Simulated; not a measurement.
# Au2Ag2ZnTe7, PBE: a self-consistent calculation at fixed positions

Program: an electronic-structure code (development build), plane waves with its own PAW datasets. The cell is a crystal's, with a point defect. It was generated, and needn't be a real material.

## Input

Lengths are in Å, energies in eV and positions fractional. Keys for the starting density, mixing and convergence are left out.

```yaml
crystal:
  lattice:
    - [-3.063453, -0.052388, 8.053785]
    - [-0.006083, 4.378137, -0.030609]
    - [-8.79265, 0.012138, 0.043431]
  atoms:
    - { symbol: Au, position: [0.012106, 0.997626, 0.990365] }
    - { symbol: Au, position: [0.502854, 0.008536, 0.508727] }
    - { symbol: Ag, position: [0.252253, 0.408836, 0.253966] }
    - { symbol: Ag, position: [0.750776, 0.543542, 0.758841] }
    - { symbol: Zn, position: [0.001272, 0.019816, 0.696995] }
    - { symbol: Te, position: [0.508186, 0.037449, 0.794343] }
    - { symbol: Te, position: [0.021254, 0.961954, 0.283487] }
    - { symbol: Te, position: [0.493919, 0.005353, 0.202126] }
    - { symbol: Te, position: [0.230503, 0.423714, 0.953495] }
    - { symbol: Te, position: [0.267474, 0.418552, 0.551922] }
    - { symbol: Te, position: [0.757018, 0.579222, 0.062773] }
    - { symbol: Te, position: [0.738368, 0.573869, 0.466698] }
kpoints:
  mp_grid: { grid: [3, 4, 3], shift: [0.0, 0.0, 0.5] }
magnetization:
  spin_polarized: false
scf:
  occupations: { method: fermi_dirac }
  lower_state_search: "off"
hamiltonian:
  pseudopotentials: { kind: paw }
  xc: pbe
basis:
  ecutwfc: 420
```

## Result

- Free energy: -93657.5866 eV per cell, -7804.7989 eV per atom (its zero depends on the PAW datasets)
- Energy extrapolated to zero smearing: -93657.5124 eV per cell
- Valence electrons: 200
- k-points at the start of the run: 19
- Spin: not polarised

Electrons near each atom are the smooth valence density's integral over a sphere (radii in Å: Au 1.40, Ag 1.40, Zn 1.40, Te 1.40). The spheres may overlap, only waves up to 11 Å⁻¹ are summed, and the values aren't ionic charges.

| Atom | Electrons |
|---|---|
| Au 1 | 17.99 |
| Au 2 | 17.99 |
| Ag 3 | 18.20 |
| Ag 4 | 18.11 |
| Zn 5 | 10.98 |
| Te 6 | 14.14 |
| Te 7 | 14.12 |
| Te 8 | 14.11 |
| Te 9 | 14.13 |
| Te 10 | 14.11 |
| Te 11 | 14.07 |
| Te 12 | 14.08 |

Long-wave Fourier components of the smooth valence density, as its integral over the cell times exp(-iG·r), in electrons:

| h k l | d, Å | Re | Im |
|---|---|---|---|
| 0 0 1 | 8.203 | 1.52 | -1.33 |
| 1 0 0 | 8.038 | -3.89 | -2.74 |
| 1 0 1 | 7.177 | 3.67 | -3.65 |
| 1 0 -1 | 4.923 | 41.7 | 1.89 |
| 0 1 0 | 4.378 | 4.70 | -6.69 |
| 1 0 2 | 4.341 | 3.49 | 4.13 |
| 2 0 1 | 4.267 | 0.75 | -3.90 |
| 0 0 2 | 4.101 | -1.22 | -3.15 |
| 2 0 0 | 4.019 | -3.07 | -6.56 |
| 0 1 1 | 3.874 | 1.41 | -1.68 |
| 1 -1 0 | 3.868 | 30.7 | -9.62 |
| 0 1 -1 | 3.850 | 0.67 | 3.05 |
| 1 1 0 | 3.822 | -33.8 | 1.10 |
| 1 -1 1 | 3.747 | 23.1 | -5.77 |

This state isn't known to be the ground state.
